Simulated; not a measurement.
# Sc6Sb2Fe, a composed functional: a self-consistent calculation at fixed positions

Program: an electronic-structure code (development build), plane waves with its own PAW datasets. The cell is strained, with displaced atoms. It was generated, and needn't be a real material.

## Input

Lengths are in Å, energies in eV and positions fractional. Keys for the starting density, mixing and convergence are left out.

```yaml
crystal:
  lattice:
    - [3.864267, 6.771596, 0.061676]
    - [-3.918, 6.802619, 0.016526]
    - [0.023429, 0.023429, 4.09218]
  atoms:
    - { symbol: Sc, position: [0.228365, 0.764654, 0.006126] }
    - { symbol: Sc, position: [0.772243, 0.981464, 0.986207] }
    - { symbol: Sc, position: [0.00434, 0.227724, 0.971959] }
    - { symbol: Sb, position: [0.336427, 0.328249, 0.006873] }
    - { symbol: Sb, position: [0.66418, 0.665255, 0.993123] }
    - { symbol: Sc, position: [0.606477, 0.390907, 0.509759] }
    - { symbol: Sc, position: [0.406224, 0.993444, 0.52693] }
    - { symbol: Sc, position: [0.017631, 0.598474, 0.47492] }
    - { symbol: Fe, position: [0.000322, 0.000107, 0.506466] }
kpoints:
  mp_grid: { grid: [3, 3, 5], shift: [0.5, 0.0, 0.0] }
magnetization:
  spin_polarized: false
scf:
  occupations: { method: fermi_dirac }
  lower_state_search: "off"
hamiltonian:
  pseudopotentials: { kind: paw }
  xc: { exchange: { slater: 0.86, rpbe: 0.14 }, correlation: pbe }
basis:
  ecutwfc: 420
```

## Result

- Free energy: -29488.9360 eV per cell, -3276.5484 eV per atom (its zero depends on the PAW datasets)
- Energy extrapolated to zero smearing: -29488.7721 eV per cell
- Valence electrons: 112
- k-points at the start of the run: 23
- Spin: not polarised

Electrons near each atom are the smooth valence density's integral over a sphere (radii in Å: Sc 1.40, Sb 1.40, Fe 1.40). The spheres may overlap, only waves up to 11 Å⁻¹ are summed, and the values aren't ionic charges.

| Atom | Electrons |
|---|---|
| Sc 1 | 9.51 |
| Sc 2 | 9.49 |
| Sc 3 | 9.48 |
| Sb 4 | 13.21 |
| Sb 5 | 13.20 |
| Sc 6 | 9.33 |
| Sc 7 | 9.36 |
| Sc 8 | 9.36 |
| Fe 9 | 15.56 |

Long-wave Fourier components of the smooth valence density, as its integral over the cell times exp(-iG·r), in electrons:

| h k l | d, Å | Re | Im |
|---|---|---|---|
| 1 1 0 | 6.787 | 7.45 | 1.10 |
| 0 1 0 | 6.774 | 8.10 | 0.80 |
| 1 0 0 | 6.728 | 7.60 | -0.72 |
| 0 0 1 | 4.092 | 8.81 | 2.89 |
| 1 2 0 | 3.925 | 16.7 | -2.99 |
| 2 1 0 | 3.898 | 20.5 | 3.87 |
| 1 -1 0 | 3.891 | 18.7 | -2.40 |
| 1 1 1 | 3.522 | -7.68 | 0.37 |
| 1 0 1 | 3.521 | -10.7 | -0.54 |
| 0 1 -1 | 3.509 | -10.9 | -2.13 |
| 0 1 1 | 3.496 | -7.83 | 3.95 |
| 1 1 -1 | 3.486 | -13.3 | -1.09 |
| 1 0 -1 | 3.472 | -8.05 | 0.73 |
| 2 2 0 | 3.393 | 5.14 | -1.11 |

This state isn't known to be the ground state.
